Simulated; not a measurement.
# Zr2W2O8, a composed functional: a self-consistent calculation at fixed positions

Program: an electronic-structure code (development build), plane waves with its own PAW datasets. The cell is a known structure type with other elements put in, at an estimated volume. It was generated, and needn't be a real material.

## Input

Lengths are in Å, energies in eV and positions fractional. Keys for the starting density, mixing and convergence are left out.

```yaml
crystal:
  lattice:
    - [4.82704953, 0.0, 0.0]
    - [0.0, 5.82001286, 0.0]
    - [0.0, 0.0, 5.05360448]
  atoms:
    - { symbol: Zr, position: [0.5, 0.6744, 0.25] }
    - { symbol: Zr, position: [0.5, 0.3256, 0.75] }
    - { symbol: W, position: [0.0, 0.1799, 0.25] }
    - { symbol: W, position: [0.0, 0.8201, 0.75] }
    - { symbol: O, position: [0.2159, 0.105, 0.566] }
    - { symbol: O, position: [0.7841, 0.105, 0.934] }
    - { symbol: O, position: [0.7841, 0.895, 0.434] }
    - { symbol: O, position: [0.2159, 0.895, 0.066] }
    - { symbol: O, position: [0.2538, 0.3744, 0.1096] }
    - { symbol: O, position: [0.7462, 0.3744, 0.3904] }
    - { symbol: O, position: [0.7462, 0.6256, 0.8904] }
    - { symbol: O, position: [0.2538, 0.6256, 0.6096] }
kpoints:
  mp_grid: { grid: [4, 3, 4], shift: [0.5, 0.0, 0.5] }
magnetization:
  spin_polarized: false
scf:
  occupations: { method: fermi_dirac }
  lower_state_search: "off"
hamiltonian:
  pseudopotentials: { kind: paw }
  xc: { exchange: r2scan, correlation: pbesol }
basis:
  ecutwfc: 500
```

## Result

- Free energy: -33793.4064 eV per cell, -2816.1172 eV per atom (its zero depends on the PAW datasets)
- Energy extrapolated to zero smearing: -33793.2644 eV per cell
- Valence electrons: 100
- k-points at the start of the run: 16
- Spin: not polarised

Electrons near each atom are the smooth valence density's integral over a sphere (radii in Å: Zr 1.40, W 1.40, O 0.95). The spheres may overlap, only waves up to 11 Å⁻¹ are summed, and the values aren't ionic charges.

| Atom | Electrons |
|---|---|
| Zr 1 | 10.19 |
| Zr 2 | 10.19 |
| W 3 | 13.46 |
| W 4 | 13.46 |
| O 5 | 5.85 |
| O 6 | 5.85 |
| O 7 | 5.85 |
| O 8 | 5.85 |
| O 9 | 5.90 |
| O 10 | 5.90 |
| O 11 | 5.90 |
| O 12 | 5.90 |

Long-wave Fourier components of the smooth valence density, as its integral over the cell times exp(-iG·r), in electrons:

| h k l | d, Å | Re | Im |
|---|---|---|---|
| 0 1 0 | 5.820 | 2.93 | 0.00 |
| 1 0 0 | 4.827 | 7.65 | 0.00 |
| 0 1 1 | 3.816 | -7.26 | 0.00 |
| 0 1 -1 | 3.816 | 7.26 | 0.00 |
| 1 1 0 | 3.715 | 17.8 | 0.00 |
| 1 -1 0 | 3.715 | 17.8 | 0.00 |
| 1 1 1 | 2.994 | -22.2 | 0.00 |
| 1 1 -1 | 2.994 | 22.2 | 0.00 |
| 1 -1 1 | 2.994 | 22.2 | 0.00 |
| 1 -1 -1 | 2.994 | -22.2 | 0.00 |
| 0 2 0 | 2.910 | -11.3 | 0.00 |
| 0 0 2 | 2.527 | -7.33 | 0.00 |
| 0 2 1 | 2.522 | -0.41 | 0.00 |
| 0 2 -1 | 2.522 | 0.41 | 0.00 |

This state isn't known to be the ground state.
